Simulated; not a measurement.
# B2I6, r2SCAN: a self-consistent calculation at fixed positions

Program: an electronic-structure code (development build), plane waves with its own PAW datasets. The cell is a slab in vacuum. It was generated, and needn't be a real material.

## Input

Lengths are in Å, energies in eV and positions fractional. Keys for the starting density, mixing and convergence are left out.

```yaml
crystal:
  lattice:
    - [11.905816, 0.0, 0.0]
    - [0.06547, 7.140661, 0.0]
    - [0.0, 0.0, 12.700518]
  atoms:
    - { symbol: B, position: [0.415516, 0.284436, 0.137391] }
    - { symbol: B, position: [0.083664, 0.747877, 0.146306] }
    - { symbol: I, position: [0.567917, 0.249791, 0.208684] }
    - { symbol: I, position: [0.242838, 0.743368, 0.052595] }
    - { symbol: I, position: [0.910683, 0.252789, 0.254432] }
    - { symbol: I, position: [0.917107, 0.756039, 0.061468] }
    - { symbol: I, position: [0.275685, 0.243305, 0.231196] }
    - { symbol: I, position: [0.580908, 0.75989, 0.028221] }
kpoints:
  mp_grid: { grid: [2, 3, 1], shift: [0.0, 0.0, 0.0] }
magnetization:
  spin_polarized: false
scf:
  occupations: { method: fermi_dirac, width: 0.011 }
  lower_state_search: "off"
hamiltonian:
  pseudopotentials: { kind: paw }
  xc: r2scan
basis:
  ecutwfc: 500
```

## Result

- Free energy: -45474.1405 eV per cell, -5684.2676 eV per atom (its zero depends on the PAW datasets)
- Energy extrapolated to zero smearing: -45474.1398 eV per cell
- Valence electrons: 108
- k-points at the start of the run: 4
- Spin: not polarised

Electrons near each atom are the smooth valence density's integral over a sphere (radii in Å: B 1.15, I 1.40). The spheres may overlap, only waves up to 11 Å⁻¹ are summed, and the values aren't ionic charges.

| Atom | Electrons |
|---|---|
| B 1 | 2.59 |
| B 2 | 2.21 |
| I 3 | 15.12 |
| I 4 | 15.03 |
| I 5 | 14.98 |
| I 6 | 15.00 |
| I 7 | 15.13 |
| I 8 | 14.99 |

Long-wave Fourier components of the smooth valence density, as its integral over the cell times exp(-iG·r), in electrons:

| h k l | d, Å | Re | Im |
|---|---|---|---|
| 0 0 1 | 12.700 | 56.1 | -67.3 |
| 1 0 0 | 11.905 | -2.95 | -3.36 |
| 1 0 1 | 8.686 | -8.33 | -2.26 |
| 1 0 -1 | 8.686 | -1.42 | -1.83 |
| 0 1 0 | 7.141 | 0.70 | 0.10 |
| 0 0 2 | 6.350 | -6.84 | -39.3 |
| 0 1 1 | 6.224 | -30.0 | 36.9 |
| 0 1 -1 | 6.224 | 31.2 | 37.1 |
| 1 1 0 | 6.149 | -0.61 | 8.19 |
| 1 -1 0 | 6.099 | 0.02 | -6.48 |
| 2 0 0 | 5.953 | 5.24 | 5.70 |
| 1 0 2 | 5.603 | -5.70 | 4.87 |
| 1 0 -2 | 5.603 | 3.13 | -1.27 |
| 1 1 1 | 5.534 | 7.41 | 7.06 |

This state isn't known to be the ground state.
